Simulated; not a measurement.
# Zn2Se2, a composed functional: a self-consistent calculation at fixed positions

Program: an electronic-structure code (development build), plane waves with its own PAW datasets. The cell is strained, with displaced atoms. It was generated, and needn't be a real material.

## Input

Lengths are in Å, energies in eV and positions fractional. Keys for the starting density, mixing and convergence are left out.

```yaml
crystal:
  lattice:
    - [-2.793623, 5.57746, 2.795262]
    - [2.763966, 0.001318, 2.762968]
    - [2.774199, 2.783475, -0.008915]
  atoms:
    - { symbol: Zn, position: [0.133672, 0.364886, 0.247325] }
    - { symbol: Zn, position: [0.621839, 0.869033, 0.23939] }
    - { symbol: Se, position: [0.994618, 0.000963, 0.986156] }
    - { symbol: Se, position: [0.495743, 0.493135, 0.995717] }
kpoints:
  mp_grid: { grid: [2, 3, 3], shift: [0, 0, 0] }
magnetization:
  spin_polarized: false
scf:
  occupations: { method: cold, width: 0.0355 }
hamiltonian:
  pseudopotentials: { kind: paw }
  xc:
    exchange: pbe
    correlation: pbe
    exx: { coeff: 0.421, omega: 0.167 }
basis:
  ecutwfc: 420
```

## Result

The hybrid ran on the mesh above. Its free energy and density were then corrected to a 3×5×6 mesh, by adding the change that a PBE run showed between the two meshes.

- Free energy: -17584.8553 eV per cell, -4396.2138 eV per atom (its zero depends on the PAW datasets)
- Valence electrons: 56
- k-points at the start of the run: 10
- Spin: not polarised

Electrons near each atom are the smooth valence density's integral over a sphere (radii in Å: Zn 1.40, Se 1.40). The spheres may overlap, only waves up to 11 Å⁻¹ are summed, and the values aren't ionic charges.

| Atom | Electrons |
|---|---|
| Zn 1 | 11.39 |
| Zn 2 | 11.38 |
| Se 3 | 15.21 |
| Se 4 | 15.26 |

Long-wave Fourier components of the smooth valence density, as its integral over the cell times exp(-iG·r), in electrons:

| h k l | d, Å | Re | Im |
|---|---|---|---|
| 1 0 0 | 6.447 | -0.56 | -0.46 |
| 1 0 1 | 3.357 | -0.87 | 1.55 |
| 0 1 1 | 3.341 | 0.12 | 0.29 |
| 0 1 0 | 3.338 | 0.18 | -0.73 |
| 2 0 0 | 3.223 | 22.2 | -16.0 |
| 0 0 1 | 3.214 | 23.5 | -16.1 |
| 1 1 1 | 3.200 | 21.3 | 19.8 |
| 1 -1 0 | 3.199 | 23.9 | 17.6 |
| 2 0 1 | 2.786 | 4.45 | 2.32 |
| 1 -1 -1 | 2.776 | 4.58 | 0.84 |
| 1 1 0 | 2.775 | 4.48 | 0.47 |
| 1 0 -1 | 2.557 | 0.10 | -0.67 |
| 2 1 1 | 2.550 | 0.95 | -0.66 |
| 2 -1 0 | 2.549 | 0.83 | -0.43 |

This state isn't known to be the ground state.
